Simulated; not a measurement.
# Eu2As2O8, r2SCAN: a self-consistent calculation at fixed positions

Program: an electronic-structure code (development build), plane waves with its own PAW datasets. The cell matches entry 8103016 of the Crystallography Open Database, at 1.047 times its volume per atom.

## Input

Lengths are in Å, energies in eV and positions fractional. Keys for the starting density, mixing and convergence are left out.

```yaml
crystal:
  lattice:
    - [-3.635825, 3.635825, 3.236437]
    - [3.635825, -3.635825, 3.236437]
    - [3.635825, 3.635825, -3.236437]
  atoms:
    - { symbol: Eu, position: [0.875, 0.125, 0.75] }
    - { symbol: Eu, position: [0.125, 0.875, 0.25] }
    - { symbol: As, position: [0.625, 0.375, 0.25] }
    - { symbol: As, position: [0.375, 0.625, 0.75] }
    - { symbol: O, position: [0.27532, 0.20504, 0.07028] }
    - { symbol: O, position: [0.20504, 0.63476, 0.92972] }
    - { symbol: O, position: [0.63476, 0.20504, 0.42972] }
    - { symbol: O, position: [0.20504, 0.27532, 0.57028] }
    - { symbol: O, position: [0.72468, 0.79496, 0.92972] }
    - { symbol: O, position: [0.79496, 0.72468, 0.42972] }
    - { symbol: O, position: [0.36524, 0.79496, 0.57028] }
    - { symbol: O, position: [0.79496, 0.36524, 0.07028] }
kpoints:
  mp_grid: { grid: [4, 4, 4], shift: [0.5, 0.5, 0.5] }
magnetization:
  spin_polarized: false
scf:
  occupations: { method: fermi_dirac, width: 0.0458 }
  lower_state_search: standard
hamiltonian:
  pseudopotentials: { kind: paw }
  xc: r2scan
basis:
  ecutwfc: 500
```

## Result

- Free energy: -31832.4071 eV per cell, -2652.7006 eV per atom (its zero depends on the PAW datasets)
- Energy extrapolated to zero smearing: -31832.4071 eV per cell
- Valence electrons: 112
- k-points at the start of the run: 32 (the crystal's symmetry wasn't imposed)
- Spin: not polarised

Electrons near each atom are the smooth valence density's integral over a sphere (radii in Å: Eu 1.40, As 1.40, O 0.95). The spheres may overlap, only waves up to 11 Å⁻¹ are summed, and the values aren't ionic charges.

| Atom | Electrons |
|---|---|
| Eu 1 | 14.55 |
| Eu 2 | 14.55 |
| As 3 | 16.53 |
| As 4 | 16.53 |
| O 5 | 5.80 |
| O 6 | 5.80 |
| O 7 | 5.80 |
| O 8 | 5.80 |
| O 9 | 5.80 |
| O 10 | 5.80 |
| O 11 | 5.80 |
| O 12 | 5.80 |

Long-wave Fourier components of the smooth valence density, as its integral over the cell times exp(-iG·r), in electrons:

| h k l | d, Å | Re | Im |
|---|---|---|---|
| 0 1 0 | 4.835 | -1.84 | 0.00 |
| 0 1 -1 | 4.835 | 1.84 | 0.00 |
| 1 0 0 | 4.835 | -1.84 | 0.00 |
| 1 0 -1 | 4.835 | -1.84 | 0.00 |
| 1 -1 1 | 3.636 | -50.9 | 0.00 |
| 1 -1 -1 | 3.636 | 50.9 | 0.00 |
| 0 1 1 | 2.906 | -10.8 | 0.00 |
| 0 1 -2 | 2.906 | 10.8 | 0.00 |
| 1 0 1 | 2.906 | 10.8 | 0.00 |
| 1 0 -2 | 2.906 | 10.8 | 0.00 |
| 1 -2 0 | 2.906 | 10.8 | 0.00 |
| 1 -2 1 | 2.906 | 10.8 | 0.00 |
| 2 -1 0 | 2.906 | 10.8 | 0.00 |
| 2 -1 -1 | 2.906 | -10.8 | 0.00 |

This state isn't known to be the ground state.
